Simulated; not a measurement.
# P2Na2Si2, r2SCAN: a self-consistent calculation at fixed positions

Program: an electronic-structure code (development build), plane waves with its own PAW datasets. The cell is a known structure type with other elements put in, then strained and with its atoms displaced. It was generated, and needn't be a real material.

## Input

Lengths are in Å, energies in eV and positions fractional. Keys for the starting density, mixing and convergence are left out.

```yaml
crystal:
  lattice:
    - [3.99287, 0.005624, -0.036322]
    - [0.005624, 3.781843, -0.023301]
    - [-0.060419, -0.03876, 6.626892]
  atoms:
    - { symbol: P, position: [0.208013, 0.256469, 0.714453] }
    - { symbol: P, position: [0.703819, 0.786195, 0.27082] }
    - { symbol: Na, position: [0.295576, 0.204294, 0.15394] }
    - { symbol: Na, position: [0.727708, 0.740774, 0.878888] }
    - { symbol: Si, position: [0.726067, 0.310748, 0.538076] }
    - { symbol: Si, position: [0.329654, 0.770861, 0.482312] }
kpoints:
  mp_grid: { grid: [5, 5, 3], shift: [0.5, 0.5, 0.0] }
magnetization:
  spin_polarized: false
scf:
  occupations: { method: fermi_dirac, width: 0.0152 }
  lower_state_search: "off"
hamiltonian:
  pseudopotentials: { kind: paw }
  xc: r2scan
basis:
  ecutwfc: 500
```

## Result

- Free energy: -5771.1858 eV per cell, -961.8643 eV per atom (its zero depends on the PAW datasets)
- Energy extrapolated to zero smearing: -5771.1845 eV per cell
- Valence electrons: 36
- k-points at the start of the run: 38
- Spin: not polarised

Electrons near each atom are the smooth valence density's integral over a sphere (radii in Å: P 1.39, Na 1.40, Si 1.40). The spheres may overlap, only waves up to 11 Å⁻¹ are summed, and the values aren't ionic charges.

| Atom | Electrons |
|---|---|
| P 1 | 4.74 |
| P 2 | 4.81 |
| Na 3 | 8.53 |
| Na 4 | 8.47 |
| Si 5 | 3.66 |
| Si 6 | 3.83 |

Long-wave Fourier components of the smooth valence density, as its integral over the cell times exp(-iG·r), in electrons:

| h k l | d, Å | Re | Im |
|---|---|---|---|
| 0 0 1 | 6.626 | 3.15 | -0.79 |
| 1 0 0 | 3.992 | -4.48 | 0.51 |
| 0 1 0 | 3.782 | 1.71 | 0.44 |
| 1 0 -1 | 3.447 | 5.54 | -0.99 |
| 1 0 1 | 3.392 | -7.36 | 3.53 |
| 0 0 2 | 3.313 | -3.74 | -0.33 |
| 0 1 -1 | 3.301 | 6.71 | 3.89 |
| 0 1 1 | 3.268 | -4.52 | -1.33 |
| 1 1 0 | 2.749 | -14.1 | -2.40 |
| 1 -1 0 | 2.742 | 13.0 | -1.82 |
| 1 0 -2 | 2.572 | 12.2 | 1.81 |
| 1 1 -1 | 2.559 | -9.51 | -1.36 |
| 1 -1 -1 | 2.537 | 10.7 | -1.67 |
| 1 -1 1 | 2.530 | 5.23 | -1.54 |

This state isn't known to be the ground state.
